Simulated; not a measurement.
# Ti4Pr4Ge4, PBE: a self-consistent calculation at fixed positions

Program: an electronic-structure code (development build), plane waves with its own PAW datasets. The cell is strained, with displaced atoms. It was generated, and needn't be a real material.

## Input

Lengths are in Å, energies in eV and positions fractional. Keys for the starting density, mixing and convergence are left out.

```yaml
crystal:
  lattice:
    - [8.355417, -0.025671, -0.013789]
    - [-0.012836, 4.086446, 0.001894]
    - [-0.013183, 0.003621, 7.838307]
  atoms:
    - { symbol: Ti, position: [0.397794, 0.253249, 0.007085] }
    - { symbol: Ti, position: [0.861999, 0.237238, 0.987989] }
    - { symbol: Ti, position: [0.110433, 0.729315, 0.005346] }
    - { symbol: Ti, position: [0.640093, 0.829412, 0.995431] }
    - { symbol: Pr, position: [0.143941, 0.232762, 0.631775] }
    - { symbol: Pr, position: [0.635729, 0.251449, 0.66464] }
    - { symbol: Pr, position: [0.393614, 0.747349, 0.352388] }
    - { symbol: Pr, position: [0.854769, 0.713449, 0.339427] }
    - { symbol: Ge, position: [0.128711, 0.222469, 0.210823] }
    - { symbol: Ge, position: [0.635446, 0.292198, 0.213793] }
    - { symbol: Ge, position: [0.394703, 0.715485, 0.750853] }
    - { symbol: Ge, position: [0.873926, 0.723907, 0.760896] }
kpoints:
  mp_grid: { grid: [2, 5, 3], shift: [0.5, 0.0, 0.5] }
magnetization:
  spin_polarized: false
scf:
  occupations: { method: fermi_dirac }
  lower_state_search: "off"
hamiltonian:
  pseudopotentials: { kind: paw }
  xc: pbe
basis:
  ecutwfc: 420
```

## Result

- Free energy: -54920.8177 eV per cell, -4576.7348 eV per atom (its zero depends on the PAW datasets)
- Energy extrapolated to zero smearing: -54919.8689 eV per cell
- Valence electrons: 156
- k-points at the start of the run: 15
- Spin: not polarised

Electrons near each atom are the smooth valence density's integral over a sphere (radii in Å: Ti 1.40, Pr 1.40, Ge 1.40). The spheres may overlap, only waves up to 11 Å⁻¹ are summed, and the values aren't ionic charges.

| Atom | Electrons |
|---|---|
| Ti 1 | 10.84 |
| Ti 2 | 11.02 |
| Ti 3 | 10.81 |
| Ti 4 | 11.05 |
| Pr 5 | 10.41 |
| Pr 6 | 10.53 |
| Pr 7 | 10.44 |
| Pr 8 | 10.50 |
| Ge 9 | 13.08 |
| Ge 10 | 13.33 |
| Ge 11 | 13.08 |
| Ge 12 | 13.14 |

Long-wave Fourier components of the smooth valence density, as its integral over the cell times exp(-iG·r), in electrons:

| h k l | d, Å | Re | Im |
|---|---|---|---|
| 1 0 0 | 8.355 | -3.45 | 6.59 |
| 0 0 1 | 7.838 | 25.1 | 0.44 |
| 1 0 -1 | 5.726 | 2.28 | 5.56 |
| 1 0 1 | 5.707 | 0.11 | 3.44 |
| 2 0 0 | 4.178 | -1.54 | -0.58 |
| 0 1 0 | 4.086 | -2.81 | -1.15 |
| 0 0 2 | 3.919 | -17.1 | -8.25 |
| 2 0 -1 | 3.692 | 21.8 | -6.19 |
| 2 0 1 | 3.682 | -17.6 | -1.81 |
| 1 -1 0 | 3.680 | 1.78 | -1.43 |
| 1 1 0 | 3.662 | -0.69 | -0.07 |
| 0 1 1 | 3.625 | -14.7 | -5.66 |
| 0 1 -1 | 3.622 | 21.9 | -3.81 |
| 1 0 -2 | 3.553 | 6.97 | -1.72 |

This state isn't known to be the ground state.
